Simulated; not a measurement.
# Ag4Dy2, PBE: a self-consistent calculation at fixed positions

Program: an electronic-structure code (development build), plane waves with its own PAW datasets. The cell is a known structure type with other elements put in, then strained and with its atoms displaced. It was generated, and needn't be a real material.

## Input

Lengths are in Å, energies in eV and positions fractional. Keys for the starting density, mixing and convergence are left out.

```yaml
crystal:
  lattice:
    - [2.256186, 3.915658, -0.002947]
    - [-2.265748, 3.921178, -0.012414]
    - [0.016934, -0.015863, 8.077115]
  atoms:
    - { symbol: Ag, position: [0.343048, 0.33258, 0.244673] }
    - { symbol: Ag, position: [0.641048, 0.678689, 0.751206] }
    - { symbol: Ag, position: [0.325806, 0.325338, 0.747434] }
    - { symbol: Ag, position: [0.653542, 0.663671, 0.251593] }
    - { symbol: Dy, position: [0.994643, 0.002718, 0.001518], spin: 5.0 }
    - { symbol: Dy, position: [0.009621, 0.98314, 0.498952], spin: -5.0 }
kpoints:
  mp_grid: { grid: [5, 5, 3], shift: [0.5, 0.5, 0.5] }
magnetization:
  spin_polarized: true
scf:
  occupations: { method: fermi_dirac, width: 0.1258 }
hamiltonian:
  pseudopotentials: { kind: paw }
  xc: pbe
basis:
  ecutwfc: 420
```

## Result

- Free energy: -51574.4616 eV per cell, -8595.7436 eV per atom (its zero depends on the PAW datasets)
- Energy extrapolated to zero smearing: -51574.2159 eV per cell
- Valence electrons: 116
- k-points at the start of the run: 38
- Spin: collinear
- Total spin moment of the cell: about 0.0 μB

Electrons near each atom are the smooth valence density's integral over a sphere (radii in Å: Ag 1.40, Dy 1.40). The spheres may overlap, only waves up to 11 Å⁻¹ are summed, and the values aren't ionic charges. The spin moments are the program's own, from other spheres that don't overlap.

| Atom | Electrons | Spin moment, μB |
|---|---|---|
| Ag 1 | 18.22 | 0.00 |
| Ag 2 | 18.21 | 0.00 |
| Ag 3 | 18.21 | 0.00 |
| Ag 4 | 18.22 | 0.00 |
| Dy 5 | 17.69 | 4.55 |
| Dy 6 | 17.69 | -4.54 |

Long-wave Fourier components of the smooth valence density, as its integral over the cell times exp(-iG·r), in electrons:

| h k l | d, Å | Re | Im |
|---|---|---|---|
| 0 0 1 | 8.077 | 0.27 | -0.29 |
| 0 0 2 | 4.038 | -30.1 | -1.05 |
| 0 1 0 | 3.921 | 1.29 | 1.30 |
| 1 1 0 | 3.918 | 1.86 | -0.74 |
| 1 0 0 | 3.913 | -3.29 | -2.27 |
| 0 1 -1 | 3.535 | 0.29 | -3.45 |
| 1 1 -1 | 3.531 | -1.08 | 2.15 |
| 1 0 1 | 3.523 | 1.31 | 1.29 |
| 1 1 1 | 3.520 | 0.97 | -2.41 |
| 0 1 1 | 3.519 | -0.34 | -0.44 |
| 1 0 -1 | 3.519 | -1.56 | 0.88 |
| 0 1 -2 | 2.821 | 48.3 | 0.75 |
| 1 1 -2 | 2.818 | 45.0 | 1.77 |
| 1 0 2 | 2.812 | 49.2 | 1.47 |

This state isn't known to be the ground state. An open f shell has many self-consistent states, and a run often ends in a higher one.
